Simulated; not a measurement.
# Hg4I4, PBE with spin-orbit coupling: a self-consistent calculation at fixed positions

Program: an electronic-structure code (development build), plane waves with its own PAW datasets. The cell is strained, with displaced atoms. It was generated, and needn't be a real material.

## Input

Lengths are in Å, energies in eV and positions fractional. Keys for the starting density, mixing and convergence are left out.

```yaml
crystal:
  lattice:
    - [4.868114, -0.045122, 0.020965]
    - [-0.045122, 4.816689, 0.065714]
    - [0.049473, 0.155068, 11.494856]
  atoms:
    - { symbol: Hg, position: [0.014964, 0.910781, 0.119321] }
    - { symbol: Hg, position: [0.527066, 0.495982, 0.604903] }
    - { symbol: Hg, position: [0.490487, 0.476984, 0.366159] }
    - { symbol: Hg, position: [0.000535, 0.055309, 0.895744] }
    - { symbol: I, position: [0.958017, 0.969372, 0.345931] }
    - { symbol: I, position: [0.450085, 0.442248, 0.858851] }
    - { symbol: I, position: [0.505559, 0.534129, 0.138935] }
    - { symbol: I, position: [0.000608, 0.031339, 0.645888] }
kpoints:
  mp_grid: { grid: [4, 4, 2], shift: [0.0, 0.5, 0.0] }
magnetization:
  noncollinear: true
  spin_orbit: true
scf:
  occupations: { method: fermi_dirac }
hamiltonian:
  pseudopotentials: { kind: paw_fr }
  xc: pbe
basis:
  ecutwfc: 420
```

## Result

- Free energy: -85481.1354 eV per cell, -10685.1419 eV per atom (its zero depends on the PAW datasets)
- Energy extrapolated to zero smearing: -85481.1337 eV per cell
- Valence electrons: 148
- k-points at the start of the run: 16
- Spin: spinor wavefunctions, with every site's spin moment under 0.01 μB

Electrons near each atom are the smooth valence density's integral over a sphere (radii in Å: Hg 1.40, I 1.40). The spheres may overlap, only waves up to 11 Å⁻¹ are summed, and the values aren't ionic charges.

| Atom | Electrons |
|---|---|
| Hg 1 | 18.62 |
| Hg 2 | 18.47 |
| Hg 3 | 18.56 |
| Hg 4 | 18.56 |
| I 5 | 15.12 |
| I 6 | 15.09 |
| I 7 | 15.14 |
| I 8 | 15.06 |

Long-wave Fourier components of the smooth valence density, as its integral over the cell times exp(-iG·r), in electrons:

| h k l | d, Å | Re | Im |
|---|---|---|---|
| 0 0 1 | 11.491 | 2.90 | -4.26 |
| 0 0 2 | 5.746 | -6.16 | -0.62 |
| 1 0 0 | 4.867 | 0.42 | -0.03 |
| 0 1 0 | 4.815 | -2.54 | -1.63 |
| 1 0 1 | 4.496 | 18.8 | -5.32 |
| 0 1 1 | 4.484 | 31.2 | 4.55 |
| 1 0 -1 | 4.468 | 12.7 | -8.25 |
| 0 1 -1 | 4.398 | -3.64 | 0.89 |
| 0 0 3 | 3.830 | 4.70 | 8.48 |
| 0 1 2 | 3.741 | 15.8 | 0.47 |
| 1 0 2 | 3.730 | 2.96 | -0.94 |
| 1 0 -2 | 3.697 | -3.00 | 1.27 |
| 0 1 -2 | 3.642 | -16.7 | -1.20 |
| 1 -1 0 | 3.456 | 96.2 | -3.19 |

This state isn't known to be the ground state.
